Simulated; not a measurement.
# Li2Mn4P8, PBE: a self-consistent calculation at fixed positions

Program: an electronic-structure code (development build), plane waves with its own PAW datasets. The cell is a known structure type with other elements put in, then strained and with its atoms displaced. It was generated, and needn't be a real material.

## Input

Lengths are in Å, energies in eV and positions fractional. Keys for the starting density, mixing and convergence are left out.

```yaml
crystal:
  lattice:
    - [-0.013513, 4.705695, 4.783895]
    - [4.790719, -0.005973, 4.776355]
    - [4.791379, 4.698815, -0.006633]
  atoms:
    - { symbol: Li, position: [0.161687, 0.118935, 0.108722] }
    - { symbol: Li, position: [0.898473, 0.875589, 0.856097] }
    - { symbol: Mn, position: [0.484074, 0.488598, 0.487595] }
    - { symbol: Mn, position: [0.012594, 0.503389, 0.484625] }
    - { symbol: Mn, position: [0.462134, 0.488574, 0.046853] }
    - { symbol: Mn, position: [0.471115, 0.995469, 0.504859] }
    - { symbol: P, position: [0.250948, 0.262695, 0.272088] }
    - { symbol: P, position: [0.281161, 0.728991, 0.75342] }
    - { symbol: P, position: [0.277526, 0.29904, 0.683583] }
    - { symbol: P, position: [0.737892, 0.289728, 0.741771] }
    - { symbol: P, position: [0.715903, 0.267036, 0.275199] }
    - { symbol: P, position: [0.719626, 0.750909, 0.72685] }
    - { symbol: P, position: [0.273498, 0.714583, 0.225203] }
    - { symbol: P, position: [0.728438, 0.733114, 0.294275] }
kpoints:
  mp_grid: { grid: [3, 4, 4], shift: [0.0, 0.0, 0.5] }
magnetization:
  spin_polarized: false
scf:
  occupations: { method: fermi_dirac }
  lower_state_search: "off"
hamiltonian:
  pseudopotentials: { kind: paw }
  xc: pbe
basis:
  ecutwfc: 420
```

## Result

- Free energy: -22047.7429 eV per cell, -1574.8388 eV per atom (its zero depends on the PAW datasets)
- Energy extrapolated to zero smearing: -22047.5078 eV per cell
- Valence electrons: 106
- k-points at the start of the run: 24
- Spin: not polarised

Electrons near each atom are the smooth valence density's integral over a sphere (radii in Å: Li 1.40, Mn 1.40, P 1.39). The spheres may overlap, only waves up to 11 Å⁻¹ are summed, and the values aren't ionic charges.

| Atom | Electrons |
|---|---|
| Li 1 | 3.30 |
| Li 2 | 3.35 |
| Mn 3 | 15.78 |
| Mn 4 | 15.37 |
| Mn 5 | 15.68 |
| Mn 6 | 15.35 |
| P 7 | 5.09 |
| P 8 | 4.70 |
| P 9 | 5.32 |
| P 10 | 4.44 |
| P 11 | 4.74 |
| P 12 | 4.51 |
| P 13 | 5.21 |
| P 14 | 4.59 |

Long-wave Fourier components of the smooth valence density, as its integral over the cell times exp(-iG·r), in electrons:

| h k l | d, Å | Re | Im |
|---|---|---|---|
| 1 0 0 | 5.509 | -26.8 | -8.59 |
| 0 0 1 | 5.498 | -27.2 | -5.49 |
| 0 1 0 | 5.497 | -27.3 | -1.02 |
| 1 1 1 | 5.488 | 26.5 | -0.35 |
| 0 1 1 | 4.798 | 0.06 | 6.90 |
| 1 1 0 | 4.783 | -0.03 | 4.98 |
| 1 0 1 | 4.705 | -0.55 | 3.41 |
| 1 0 -1 | 3.393 | 5.91 | -2.62 |
| 1 2 1 | 3.382 | -5.13 | 6.54 |
| 1 -1 0 | 3.364 | 4.29 | 1.37 |
| 1 1 2 | 3.355 | -5.16 | -2.05 |
| 2 1 1 | 3.355 | -3.82 | -2.27 |
| 0 1 -1 | 3.354 | 5.40 | -4.99 |
| 1 -1 -1 | 2.892 | 20.4 | 4.82 |

This state isn't known to be the ground state.
